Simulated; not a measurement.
# S2NaAlSe, r2SCAN: a self-consistent calculation at fixed positions

Program: an electronic-structure code (development build), plane waves with its own PAW datasets. The cell is a crystal's, with a point defect. It was generated, and needn't be a real material.

## Input

Lengths are in Å, energies in eV and positions fractional. Keys for the starting density, mixing and convergence are left out.

```yaml
crystal:
  lattice:
    - [3.941057, -0.000154, -0.00035]
    - [-1.970662, 3.413185, 0.000197]
    - [-1.971224, 1.137827, 7.324405]
  atoms:
    - { symbol: S, position: [0.269046, 0.735717, 0.810326] }
    - { symbol: S, position: [0.712799, 0.265401, 0.201222] }
    - { symbol: Na, position: [0.469732, 0.540747, 0.484702] }
    - { symbol: Al, position: [0.987896, 0.961759, 0.006855] }
    - { symbol: Se, position: [0.302275, 0.587664, 0.066611] }
kpoints:
  mp_grid: { grid: [5, 5, 3], shift: [0.0, 0.0, 0.5] }
magnetization:
  spin_polarized: false
scf:
  occupations: { method: fermi_dirac, width: 0.0154 }
  lower_state_search: "off"
hamiltonian:
  pseudopotentials: { kind: paw }
  xc: r2scan
basis:
  ecutwfc: 500
```

## Result

- Free energy: -9314.5793 eV per cell, -1862.9159 eV per atom (its zero depends on the PAW datasets)
- Energy extrapolated to zero smearing: -9314.5782 eV per cell
- Valence electrons: 40
- k-points at the start of the run: 38
- Spin: not polarised

Electrons near each atom are the smooth valence density's integral over a sphere (radii in Å: S 1.32, Na 1.40, Al 1.40, Se 1.40). The spheres may overlap, only waves up to 11 Å⁻¹ are summed, and the values aren't ionic charges.

| Atom | Electrons |
|---|---|
| S 1 | 5.89 |
| S 2 | 5.56 |
| Na 3 | 8.18 |
| Al 4 | 2.58 |
| Se 5 | 16.26 |

Long-wave Fourier components of the smooth valence density, as its integral over the cell times exp(-iG·r), in electrons:

| h k l | d, Å | Re | Im |
|---|---|---|---|
| 0 0 1 | 7.324 | 11.0 | -7.10 |
| 0 0 2 | 3.662 | 10.4 | -7.39 |
| 1 -1 -1 | 3.373 | -13.2 | 6.75 |
| 0 1 0 | 3.373 | -16.5 | 7.97 |
| 1 0 0 | 3.372 | -10.9 | -12.3 |
| 0 1 1 | 3.260 | -4.88 | 8.61 |
| 1 0 -1 | 3.259 | 2.58 | -11.2 |
| 1 -1 0 | 3.259 | -1.53 | 13.6 |
| 1 -1 -2 | 2.899 | 1.95 | 7.52 |
| 0 1 -1 | 2.899 | 0.50 | -0.51 |
| 1 0 1 | 2.899 | 3.80 | -6.00 |
| 1 0 -2 | 2.696 | -3.24 | -9.08 |
| 0 1 2 | 2.696 | -10.3 | 10.6 |
| 1 -1 1 | 2.695 | -5.75 | 6.50 |

This state isn't known to be the ground state.
